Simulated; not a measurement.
# ZrBaN3, r2SCAN: a self-consistent calculation at fixed positions

Program: an electronic-structure code (development build), plane waves with its own PAW datasets. The cell is a known structure type with other elements put in, at an estimated volume. It was generated, and needn't be a real material.

## Input

Lengths are in Å, energies in eV and positions fractional. Keys for the starting density, mixing and convergence are left out.

```yaml
crystal:
  lattice:
    - [4.157084, 0.0, 0.0]
    - [0.0, 4.157084, 0.0]
    - [0.0, 0.0, 4.157084]
  atoms:
    - { symbol: Zr, position: [0.0, 0.0, 0.0] }
    - { symbol: Ba, position: [0.5, 0.5, 0.5] }
    - { symbol: "N", position: [0.5, 0.0, 0.0] }
    - { symbol: "N", position: [0.0, 0.5, 0.0] }
    - { symbol: "N", position: [0.0, 0.0, 0.5] }
kpoints:
  mp_grid: { grid: [4, 4, 4], shift: [0.0, 0.0, 0.0] }
magnetization:
  spin_polarized: false
scf:
  occupations: { method: methfessel_paxton, width: 0.2347 }
  lower_state_search: "off"
hamiltonian:
  pseudopotentials: { kind: paw }
  xc: r2scan
basis:
  ecutwfc: 500
```

## Result

- Free energy: -11315.7407 eV per cell, -2263.1481 eV per atom (its zero depends on the PAW datasets)
- Energy extrapolated to zero smearing: -11315.7266 eV per cell
- Valence electrons: 37
- k-points at the start of the run: 10
- Spin: not polarised

Electrons near each atom are the smooth valence density's integral over a sphere (radii in Å: Zr 1.40, Ba 1.40, N 1.02). The spheres may overlap, only waves up to 11 Å⁻¹ are summed, and the values aren't ionic charges.

| Atom | Electrons |
|---|---|
| Zr 1 | 10.85 |
| Ba 2 | 7.44 |
| N 3 | 4.78 |
| N 4 | 4.78 |
| N 5 | 4.78 |

Long-wave Fourier components of the smooth valence density, as its integral over the cell times exp(-iG·r), in electrons:

| h k l | d, Å | Re | Im |
|---|---|---|---|
| 0 0 1 | 4.157 | 6.63 | 0.00 |
| 0 1 0 | 4.157 | 6.63 | 0.00 |
| 1 0 0 | 4.157 | 6.63 | 0.00 |
| 0 1 1 | 2.939 | 5.69 | 0.00 |
| 0 1 -1 | 2.939 | 5.69 | 0.00 |
| 1 0 1 | 2.939 | 5.69 | 0.00 |
| 1 0 -1 | 2.939 | 5.69 | 0.00 |
| 1 1 0 | 2.939 | 5.69 | 0.00 |
| 1 -1 0 | 2.939 | 5.69 | 0.00 |
| 1 1 1 | 2.400 | -5.76 | 0.00 |
| 1 1 -1 | 2.400 | -5.76 | 0.00 |
| 1 -1 1 | 2.400 | -5.76 | 0.00 |
| 1 -1 -1 | 2.400 | -5.76 | 0.00 |
| 0 0 2 | 2.079 | 11.2 | 0.00 |

This state isn't known to be the ground state.
